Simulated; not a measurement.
# Yb, PBE +U: a self-consistent calculation at fixed positions

Program: an electronic-structure code (development build), plane waves with its own PAW datasets. The system is an isolated atom, molecule or cluster in a periodic box.

## Input

Lengths are in Å, energies in eV and positions fractional. Keys for the starting density, mixing and convergence are left out.

```yaml
crystal:
  lattice:
    - [8.622949, 0.0, 0.0]
    - [0.0, 10.860437, 0.0]
    - [0.0, 0.0, 11.661999]
  atoms:
    - { symbol: Yb, position: [0.609335, 0.145812, 0.597132] }
kpoints:
  mp_grid: { grid: [1, 1, 1], shift: [0.0, 0.0, 0.0] }
magnetization:
  spin_polarized: false
scf:
  occupations: { method: cold, width: 0.0262 }
hamiltonian:
  pseudopotentials: { kind: paw }
  xc: pbe
  hubbard:
    projectors: all-electron-ortho-atomic
    sites: [{ species: Yb, l: f, u_eff: 6.06 }]
basis:
  ecutwfc: 420
```

## Result

- Free energy: -13793.3576 eV per cell, -13793.3576 eV per atom (its zero depends on the PAW datasets)
- Energy extrapolated to zero smearing: -13793.3576 eV per cell
- Valence electrons: 24
- k-points at the start of the run: 1
- Spin: not polarised

Electrons near each atom are the smooth valence density's integral over a sphere (radii in Å: Yb 1.40). The spheres may overlap, only waves up to 11 Å⁻¹ are summed, and the values aren't ionic charges.

| Atom | Electrons |
|---|---|
| Yb 1 | 21.96 |

Eigenvalues of the Hubbard occupation matrices (for one spin):

- Yb 1 4f: 1.00 1.00 1.00 1.00 1.00 1.00 1.00

Long-wave Fourier components of the smooth valence density, as its integral over the cell times exp(-iG·r), in electrons:

| h k l | d, Å | Re | Im |
|---|---|---|---|
| 0 0 1 | 11.662 | -19.0 | 13.3 |
| 0 1 0 | 10.860 | 14.0 | -18.3 |
| 1 0 0 | 8.623 | -17.4 | 14.3 |
| 0 1 1 | 7.948 | -0.99 | 22.2 |
| 0 1 -1 | 7.948 | -21.2 | 6.71 |
| 1 0 1 | 6.934 | 5.89 | -21.0 |
| 1 0 -1 | 6.934 | 21.7 | -1.67 |
| 1 1 0 | 6.753 | 0.70 | 21.7 |
| 1 -1 0 | 6.753 | -21.1 | -4.93 |
| 1 1 1 | 5.844 | -12.6 | -16.9 |
| 1 1 -1 | 5.844 | 11.5 | -17.7 |
| 1 -1 1 | 5.844 | 19.6 | -7.85 |
| 1 -1 -1 | 5.844 | 14.1 | 15.7 |
| 0 0 2 | 5.831 | 7.24 | -19.8 |

This state isn't known to be the ground state.
